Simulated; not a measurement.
# InOs3N, PBE with spin-orbit coupling: a self-consistent calculation at fixed positions

Program: an electronic-structure code (development build), plane waves with its own PAW datasets. The cell is a known structure type with other elements put in, at an estimated volume. It was generated, and needn't be a real material.

## Input

Lengths are in Å, energies in eV and positions fractional. Keys for the starting density, mixing and convergence are left out.

```yaml
crystal:
  lattice:
    - [4.027351, 0.0, 0.0]
    - [0.0, 4.027351, 0.0]
    - [0.0, 0.0, 4.027351]
  atoms:
    - { symbol: In, position: [0.0, 0.0, 0.0] }
    - { symbol: Os, position: [0.0, 0.5, 0.5], spin: 2, spin_axis: [0.0, 0.0, 1.0] }
    - { symbol: Os, position: [0.5, 0.0, 0.5], spin: 2, spin_axis: [0.0, 0.0, 1.0] }
    - { symbol: Os, position: [0.5, 0.5, 0.0], spin: 2, spin_axis: [0.0, 0.0, 1.0] }
    - { symbol: "N", position: [0.5, 0.5, 0.5] }
kpoints:
  mp_grid: { grid: [5, 5, 5], shift: [0.5, 0.5, 0.5] }
magnetization:
  noncollinear: true
  spin_orbit: true
scf:
  occupations: { method: gaussian, width: 0.0445 }
hamiltonian:
  pseudopotentials: { kind: paw_fr }
  xc: pbe
basis:
  ecutwfc: 420
```

## Result

- Free energy: -40221.2475 eV per cell, -8044.2495 eV per atom (its zero depends on the PAW datasets)
- Energy extrapolated to zero smearing: -40221.2462 eV per cell
- Valence electrons: 66
- k-points at the start of the run: 18
- Spin: spinor wavefunctions, with every site's spin moment under 0.01 μB

Electrons near each atom are the smooth valence density's integral over a sphere (radii in Å: In 1.40, Os 1.40, N 1.02). The spheres may overlap, only waves up to 11 Å⁻¹ are summed, and the values aren't ionic charges.

| Atom | Electrons |
|---|---|
| In 1 | 11.82 |
| Os 2 | 15.29 |
| Os 3 | 15.29 |
| Os 4 | 15.29 |
| N 5 | 5.47 |

Long-wave Fourier components of the smooth valence density, as its integral over the cell times exp(-iG·r), in electrons:

| h k l | d, Å | Re | Im |
|---|---|---|---|
| 0 0 1 | 4.027 | -5.96 | 0.00 |
| 0 1 0 | 4.027 | -5.96 | 0.00 |
| 1 0 0 | 4.027 | -5.96 | 0.00 |
| 0 1 1 | 2.848 | 1.62 | 0.00 |
| 0 1 -1 | 2.848 | 1.62 | 0.00 |
| 1 0 1 | 2.848 | 1.62 | 0.00 |
| 1 0 -1 | 2.848 | 1.62 | 0.00 |
| 1 1 0 | 2.848 | 1.62 | 0.00 |
| 1 -1 0 | 2.848 | 1.62 | 0.00 |
| 1 1 1 | 2.325 | 23.0 | 0.00 |
| 1 1 -1 | 2.325 | 23.0 | 0.00 |
| 1 -1 1 | 2.325 | 23.0 | 0.00 |
| 1 -1 -1 | 2.325 | 23.0 | 0.00 |
| 0 0 2 | 2.014 | 22.4 | 0.00 |

This state isn't known to be the ground state.
